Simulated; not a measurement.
# Y2P2O8, a composed functional: a self-consistent calculation at fixed positions

Program: an electronic-structure code (development build), plane waves with its own PAW datasets. The cell is disordered. It was generated, and needn't be a real material.

## Input

Lengths are in Å, energies in eV and positions fractional. Keys for the starting density, mixing and convergence are left out.

```yaml
crystal:
  lattice:
    - [5.188875, -0.159267, 0.603112]
    - [0.22737, 6.211814, -0.749225]
    - [-0.340802, 0.10388, 4.520283]
  atoms:
    - { symbol: "Y", position: [0.977551, 0.026669, 0.430941] }
    - { symbol: "Y", position: [0.217119, 0.395918, 0.963615] }
    - { symbol: P, position: [0.503811, 0.255218, 0.433875] }
    - { symbol: P, position: [0.725319, 0.511295, 0.746275] }
    - { symbol: O, position: [0.989532, 0.602078, 0.43096] }
    - { symbol: O, position: [0.695667, 0.862425, 0.865461] }
    - { symbol: O, position: [0.465746, 0.044513, 0.056124] }
    - { symbol: O, position: [0.298018, 0.673552, 0.572526] }
    - { symbol: O, position: [0.330773, 0.791229, 0.143241] }
    - { symbol: O, position: [0.48833, 0.928252, 0.450715] }
    - { symbol: O, position: [0.747157, 0.411874, 0.164954] }
    - { symbol: O, position: [0.56464, 0.640078, 0.311283] }
kpoints:
  mp_grid: { grid: [4, 3, 4], shift: [0.0, 0.5, 0.0] }
magnetization:
  spin_polarized: false
scf:
  occupations: { method: fermi_dirac, width: 0.0118 }
  lower_state_search: "off"
hamiltonian:
  pseudopotentials: { kind: paw }
  xc: { exchange: pbe, correlation: pbe }
total_charge: -2
basis:
  ecutwfc: 420
```

## Result

- Free energy: -13705.6462 eV per cell, -1142.1372 eV per atom (its zero depends on the PAW datasets)
- Energy extrapolated to zero smearing: -13705.6440 eV per cell
- Valence electrons: 82
- k-points at the start of the run: 26
- Spin: not polarised

Electrons near each atom are the smooth valence density's integral over a sphere (radii in Å: Y 1.40, P 1.39, O 0.95). The spheres may overlap, only waves up to 11 Å⁻¹ are summed, and the values aren't ionic charges.

| Atom | Electrons |
|---|---|
| Y 1 | 8.83 |
| Y 2 | 9.01 |
| P 3 | 4.96 |
| P 4 | 4.69 |
| O 5 | 5.53 |
| O 6 | 5.45 |
| O 7 | 5.50 |
| O 8 | 5.46 |
| O 9 | 5.50 |
| O 10 | 5.52 |
| O 11 | 5.61 |
| O 12 | 5.50 |

Long-wave Fourier components of the smooth valence density, as its integral over the cell times exp(-iG·r), in electrons:

| h k l | d, Å | Re | Im |
|---|---|---|---|
| 0 1 0 | 6.230 | -2.25 | 9.72 |
| 1 0 0 | 5.222 | -10.7 | -1.74 |
| 0 0 1 | 4.508 | -4.41 | -12.1 |
| 1 -1 0 | 4.010 | -6.85 | 6.18 |
| 1 1 0 | 3.994 | -3.71 | -4.75 |
| 0 1 -1 | 3.837 | -4.05 | -6.84 |
| 0 1 1 | 3.492 | -1.56 | -7.87 |
| 1 0 1 | 3.481 | -5.59 | 1.90 |
| 1 0 -1 | 3.348 | -6.29 | -4.50 |
| 1 -1 1 | 3.147 | -5.93 | 6.63 |
| 0 2 0 | 3.115 | 8.21 | 3.03 |
| 1 1 -1 | 3.041 | -0.94 | 5.71 |
| 1 1 1 | 2.941 | -18.1 | -5.22 |
| 1 -1 -1 | 2.866 | 5.66 | -3.06 |

This state isn't known to be the ground state.
